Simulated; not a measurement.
# Pr4Y2, a composed functional: a self-consistent calculation at fixed positions

Program: an electronic-structure code (development build), plane waves with its own PAW datasets. The cell is a known structure type with other elements put in, at an estimated volume. It was generated, and needn't be a real material.

## Input

Lengths are in Å, energies in eV and positions fractional. Keys for the starting density, mixing and convergence are left out.

```yaml
crystal:
  lattice:
    - [0.0, 4.34419545, 4.34419545]
    - [4.34419545, 0.0, 4.34419545]
    - [4.34419545, 4.34419545, 0.0]
  atoms:
    - { symbol: Pr, position: [0.625, 0.625, 0.625] }
    - { symbol: Pr, position: [0.125, 0.625, 0.625] }
    - { symbol: Pr, position: [0.625, 0.625, 0.125] }
    - { symbol: Pr, position: [0.625, 0.125, 0.625] }
    - { symbol: "Y", position: [0.0, 0.0, 0.0] }
    - { symbol: "Y", position: [0.25, 0.25, 0.25] }
kpoints:
  mp_grid: { grid: [4, 4, 4], shift: [0.0, 0.0, 0.0] }
magnetization:
  spin_polarized: false
scf:
  occupations: { method: cold, width: 0.0242 }
  lower_state_search: standard
hamiltonian:
  pseudopotentials: { kind: paw }
  xc: { exchange: r2scan, correlation: pbe }
basis:
  ecutwfc: 500
```

## Result

- Free energy: -35503.3721 eV per cell, -5917.2287 eV per atom (its zero depends on the PAW datasets)
- Energy extrapolated to zero smearing: -35503.3723 eV per cell
- Valence electrons: 74
- k-points at the start of the run: 8
- Spin: not polarised

Electrons near each atom are the smooth valence density's integral over a sphere (radii in Å: Pr 1.40, Y 1.40). The spheres may overlap, only waves up to 11 Å⁻¹ are summed, and the values aren't ionic charges.

| Atom | Electrons |
|---|---|
| Pr 1 | 10.78 |
| Pr 2 | 10.78 |
| Pr 3 | 10.78 |
| Pr 4 | 10.78 |
| Y 5 | 8.84 |
| Y 6 | 8.84 |

Long-wave Fourier components of the smooth valence density, as its integral over the cell times exp(-iG·r), in electrons:

| h k l | d, Å | Re | Im |
|---|---|---|---|
| 0 0 1 | 5.016 | -5.18 | 5.18 |
| 0 1 0 | 5.016 | -5.18 | 5.18 |
| 1 0 0 | 5.016 | -5.18 | 5.18 |
| 1 1 1 | 5.016 | -5.18 | -5.18 |
| 0 1 -1 | 3.072 | 10.9 | 0.00 |
| 1 0 -1 | 3.072 | 10.9 | 0.00 |
| 1 1 2 | 3.072 | 10.9 | 0.00 |
| 1 2 1 | 3.072 | 10.9 | 0.00 |
| 1 -1 0 | 3.072 | 10.9 | 0.00 |
| 2 1 1 | 3.072 | 10.9 | 0.00 |
| 0 1 2 | 2.620 | 10.5 | 10.5 |
| 0 2 1 | 2.620 | 10.5 | 10.5 |
| 1 0 2 | 2.620 | 10.5 | 10.5 |
| 1 1 -1 | 2.620 | 10.5 | -10.5 |

This state isn't known to be the ground state.
